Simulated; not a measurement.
# Nb6Mn6Si6, PBE: a self-consistent calculation at fixed positions

Program: an electronic-structure code (development build), plane waves with its own PAW datasets. The cell is strained, with displaced atoms. It was generated, and needn't be a real material.

## Input

Lengths are in Å, energies in eV and positions fractional. Keys for the starting density, mixing and convergence are left out.

```yaml
crystal:
  lattice:
    - [6.439071, -0.104138, 0.010919]
    - [-3.309721, 5.656696, 0.045202]
    - [0.012093, 0.06479, 7.174566]
  atoms:
    - { symbol: Nb, position: [0.622671, 0.033133, 0.253021] }
    - { symbol: Nb, position: [0.60227, 0.967618, 0.728322] }
    - { symbol: Nb, position: [0.41091, 0.457597, 0.227702] }
    - { symbol: Nb, position: [0.443827, 0.460654, 0.778298] }
    - { symbol: Nb, position: [0.982362, 0.596211, 0.236873] }
    - { symbol: Nb, position: [0.983038, 0.553306, 0.752312] }
    - { symbol: Mn, position: [0.255247, 0.987422, 0.010338] }
    - { symbol: Mn, position: [0.217321, 0.965291, 0.511041] }
    - { symbol: Mn, position: [0.733479, 0.742628, 0.980671] }
    - { symbol: Mn, position: [0.752748, 0.753591, 0.461742] }
    - { symbol: Mn, position: [0.054833, 0.267803, 0.999329] }
    - { symbol: Mn, position: [0.986114, 0.261714, 0.480802] }
    - { symbol: Si, position: [0.289881, 0.603512, 0.015651] }
    - { symbol: Si, position: [0.28247, 0.629559, 0.503822] }
    - { symbol: Si, position: [0.661319, 0.316737, 0.974576] }
    - { symbol: Si, position: [0.689398, 0.384192, 0.523097] }
    - { symbol: Si, position: [0.981349, 0.988812, 0.222509] }
    - { symbol: Si, position: [0.967866, 0.991291, 0.736908] }
kpoints:
  mp_grid: { grid: [3, 3, 3], shift: [0.5, 0.0, 0.0] }
magnetization:
  spin_polarized: false
scf:
  occupations: { method: fermi_dirac, width: 0.016 }
  lower_state_search: "off"
hamiltonian:
  pseudopotentials: { kind: paw }
  xc: pbe
basis:
  ecutwfc: 420
```

## Result

- Free energy: -54522.9700 eV per cell, -3029.0539 eV per atom (its zero depends on the PAW datasets)
- Energy extrapolated to zero smearing: -54522.9626 eV per cell
- Valence electrons: 192
- k-points at the start of the run: 14
- Spin: not polarised

Electrons near each atom are the smooth valence density's integral over a sphere (radii in Å: Nb 1.40, Mn 1.40, Si 1.40). The spheres may overlap, only waves up to 11 Å⁻¹ are summed, and the values aren't ionic charges.

| Atom | Electrons |
|---|---|
| Nb 1 | 11.32 |
| Nb 2 | 11.47 |
| Nb 3 | 11.66 |
| Nb 4 | 11.67 |
| Nb 5 | 11.50 |
| Nb 6 | 11.65 |
| Mn 7 | 14.71 |
| Mn 8 | 14.62 |
| Mn 9 | 15.19 |
| Mn 10 | 15.10 |
| Mn 11 | 15.41 |
| Mn 12 | 15.03 |
| Si 13 | 5.02 |
| Si 14 | 4.04 |
| Si 15 | 3.94 |
| Si 16 | 3.94 |
| Si 17 | 4.19 |
| Si 18 | 4.02 |

Long-wave Fourier components of the smooth valence density, as its integral over the cell times exp(-iG·r), in electrons:

| h k l | d, Å | Re | Im |
|---|---|---|---|
| 0 0 1 | 7.174 | 3.66 | -2.54 |
| 1 -1 0 | 5.661 | 13.5 | 7.25 |
| 0 1 0 | 5.602 | 3.23 | 7.82 |
| 1 0 0 | 5.505 | 14.9 | 3.95 |
| 1 -1 -1 | 4.456 | 7.73 | 0.85 |
| 0 1 1 | 4.455 | -6.72 | -4.34 |
| 1 -1 1 | 4.431 | 6.90 | -0.66 |
| 1 0 1 | 4.393 | -6.06 | -10.9 |
| 0 1 -1 | 4.377 | -4.25 | -1.40 |
| 1 0 -1 | 4.342 | -5.86 | -4.45 |
| 0 0 2 | 3.587 | 23.0 | 4.20 |
| 1 -2 0 | 3.276 | -36.2 | -23.0 |
| 2 -1 0 | 3.218 | -32.3 | 9.95 |
| 1 1 0 | 3.186 | -27.2 | -17.1 |

This state isn't known to be the ground state.
